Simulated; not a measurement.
# Cu2Mn2S6, a composed functional: a self-consistent calculation at fixed positions

Program: an electronic-structure code (development build), plane waves with its own PAW datasets. The cell is a known structure type with other elements put in, at an estimated volume. It was generated, and needn't be a real material.

## Input

Lengths are in Å, energies in eV and positions fractional. Keys for the starting density, mixing and convergence are left out.

```yaml
crystal:
  lattice:
    - [3.666204, 0.0, 0.0]
    - [1.833102, -5.59664, 0.0]
    - [0.0, 0.0, -8.402552]
  atoms:
    - { symbol: Cu, position: [0.75591, 0.48818, 0.75] }
    - { symbol: Cu, position: [0.24409, 0.51182, 0.25] }
    - { symbol: Mn, position: [0.0, 0.0, 0.0] }
    - { symbol: Mn, position: [0.0, 0.0, 0.5] }
    - { symbol: S, position: [0.35875, 0.2825, 0.94321] }
    - { symbol: S, position: [0.64125, 0.7175, 0.44321] }
    - { symbol: S, position: [0.64125, 0.7175, 0.05679] }
    - { symbol: S, position: [0.35875, 0.2825, 0.55679] }
    - { symbol: S, position: [0.08305, 0.8339, 0.75] }
    - { symbol: S, position: [0.91695, 0.1661, 0.25] }
kpoints:
  mp_grid: { grid: [5, 3, 2], shift: [0.0, 0.0, 0.5] }
magnetization:
  spin_polarized: false
scf:
  occupations: { method: gaussian, width: 0.0169 }
  lower_state_search: "off"
hamiltonian:
  pseudopotentials: { kind: paw }
  xc: { exchange: r2scan, correlation: pbe }
basis:
  ecutwfc: 500
```

## Result

- Free energy: -26501.6809 eV per cell, -2650.1681 eV per atom (its zero depends on the PAW datasets)
- Energy extrapolated to zero smearing: -26501.6804 eV per cell
- Valence electrons: 104
- k-points at the start of the run: 8
- Spin: not polarised

Electrons near each atom are the smooth valence density's integral over a sphere (radii in Å: Cu 1.40, Mn 1.40, S 1.32). The spheres may overlap, only waves up to 11 Å⁻¹ are summed, and the values aren't ionic charges.

| Atom | Electrons |
|---|---|
| Cu 1 | 18.03 |
| Cu 2 | 18.03 |
| Mn 3 | 14.55 |
| Mn 4 | 14.55 |
| S 5 | 5.18 |
| S 6 | 5.18 |
| S 7 | 5.18 |
| S 8 | 5.18 |
| S 9 | 5.31 |
| S 10 | 5.31 |

Long-wave Fourier components of the smooth valence density, as its integral over the cell times exp(-iG·r), in electrons:

| h k l | d, Å | Re | Im |
|---|---|---|---|
| 0 1 0 | 5.597 | -7.19 | 0.00 |
| 0 1 1 | 4.658 | 0.94 | 0.00 |
| 0 1 -1 | 4.658 | -0.94 | 0.00 |
| 0 0 2 | 4.201 | -4.28 | 0.00 |
| 1 0 0 | 3.484 | 21.0 | 0.00 |
| 1 1 0 | 3.484 | 21.0 | 0.00 |
| 0 1 2 | 3.360 | 47.3 | 0.00 |
| 0 1 -2 | 3.360 | 47.3 | 0.00 |
| 1 0 1 | 3.218 | -23.9 | 0.00 |
| 1 0 -1 | 3.218 | 23.9 | 0.00 |
| 1 1 1 | 3.218 | 23.9 | 0.00 |
| 1 1 -1 | 3.218 | -23.9 | 0.00 |
| 0 2 0 | 2.798 | 37.2 | 0.00 |
| 1 0 2 | 2.682 | 10.6 | 0.00 |

This state isn't known to be the ground state.
